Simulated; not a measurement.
# Pt4Si4Tm2B, a composed functional: a self-consistent calculation at fixed positions

Program: an electronic-structure code (development build), plane waves with its own PAW datasets. The cell is a crystal's, with a point defect. It was generated, and needn't be a real material.

## Input

Lengths are in Å, energies in eV and positions fractional. Keys for the starting density, mixing and convergence are left out.

```yaml
crystal:
  lattice:
    - [-2.095171, 6.252295, 5.002524]
    - [4.150265, 0.008916, -0.027922]
    - [2.113003, 2.115777, -5.034783]
  atoms:
    - { symbol: Pt, position: [0.376529, 0.257654, 0.896708] }
    - { symbol: Pt, position: [0.889236, 0.268075, 0.36304] }
    - { symbol: Pt, position: [0.121551, 0.758167, 0.596183] }
    - { symbol: Pt, position: [0.630465, 0.734947, 0.126963] }
    - { symbol: Si, position: [0.185545, 0.407489, 0.439006] }
    - { symbol: Si, position: [0.661563, 0.321198, 0.971823] }
    - { symbol: Si, position: [0.316936, 0.62935, 0.075073] }
    - { symbol: Si, position: [0.789128, 0.592103, 0.548978] }
    - { symbol: Tm, position: [0.984303, 0.014262, 0.997881] }
    - { symbol: Tm, position: [0.494746, 0.988675, 0.532375] }
    - { symbol: B, position: [0.746748, 0.249969, 0.745543] }
kpoints:
  mp_grid: { grid: [3, 5, 4], shift: [0.5, 0.0, 0.0] }
magnetization:
  spin_polarized: false
scf:
  occupations: { method: gaussian, width: 0.1031 }
  lower_state_search: "off"
hamiltonian:
  pseudopotentials: { kind: paw }
  xc: { exchange: { pbe: 0.72, rpbe: 0.28 }, correlation: pbesol }
basis:
  ecutwfc: 420
```

## Result

- Free energy: -78740.6066 eV per cell, -7158.2370 eV per atom (its zero depends on the PAW datasets)
- Energy extrapolated to zero smearing: -78740.5228 eV per cell
- Valence electrons: 137
- k-points at the start of the run: 31
- Spin: not polarised

Electrons near each atom are the smooth valence density's integral over a sphere (radii in Å: Pt 1.40, Si 1.40, Tm 1.40, B 1.15). The spheres may overlap, only waves up to 11 Å⁻¹ are summed, and the values aren't ionic charges.

| Atom | Electrons |
|---|---|
| Pt 1 | 17.40 |
| Pt 2 | 17.32 |
| Pt 3 | 17.26 |
| Pt 4 | 17.50 |
| Si 5 | 4.08 |
| Si 6 | 4.74 |
| Si 7 | 3.73 |
| Si 8 | 4.58 |
| Tm 9 | 21.00 |
| Tm 10 | 21.01 |
| B 11 | 3.77 |

Long-wave Fourier components of the smooth valence density, as its integral over the cell times exp(-iG·r), in electrons:

| h k l | d, Å | Re | Im |
|---|---|---|---|
| 1 0 0 | 7.701 | 0.42 | 3.73 |
| 0 0 1 | 5.242 | 0.60 | 1.23 |
| 1 0 -1 | 5.012 | -18.6 | 9.36 |
| 1 0 1 | 3.872 | 24.2 | -1.36 |
| 1 -1 -1 | 3.853 | 35.1 | 8.03 |
| 2 0 0 | 3.851 | 30.6 | 3.71 |
| 0 1 0 | 3.816 | 27.6 | -2.78 |
| 0 1 1 | 3.672 | 2.33 | -0.50 |
| 1 -1 0 | 3.644 | -1.22 | 2.29 |
| 2 0 -1 | 3.605 | -1.31 | 4.37 |
| 2 -1 -1 | 3.257 | -5.11 | -0.78 |
| 1 1 0 | 3.232 | 1.83 | -2.91 |
| 1 1 1 | 2.953 | -7.43 | 2.13 |
| 2 -1 0 | 2.940 | -7.83 | 4.23 |

This state isn't known to be the ground state.
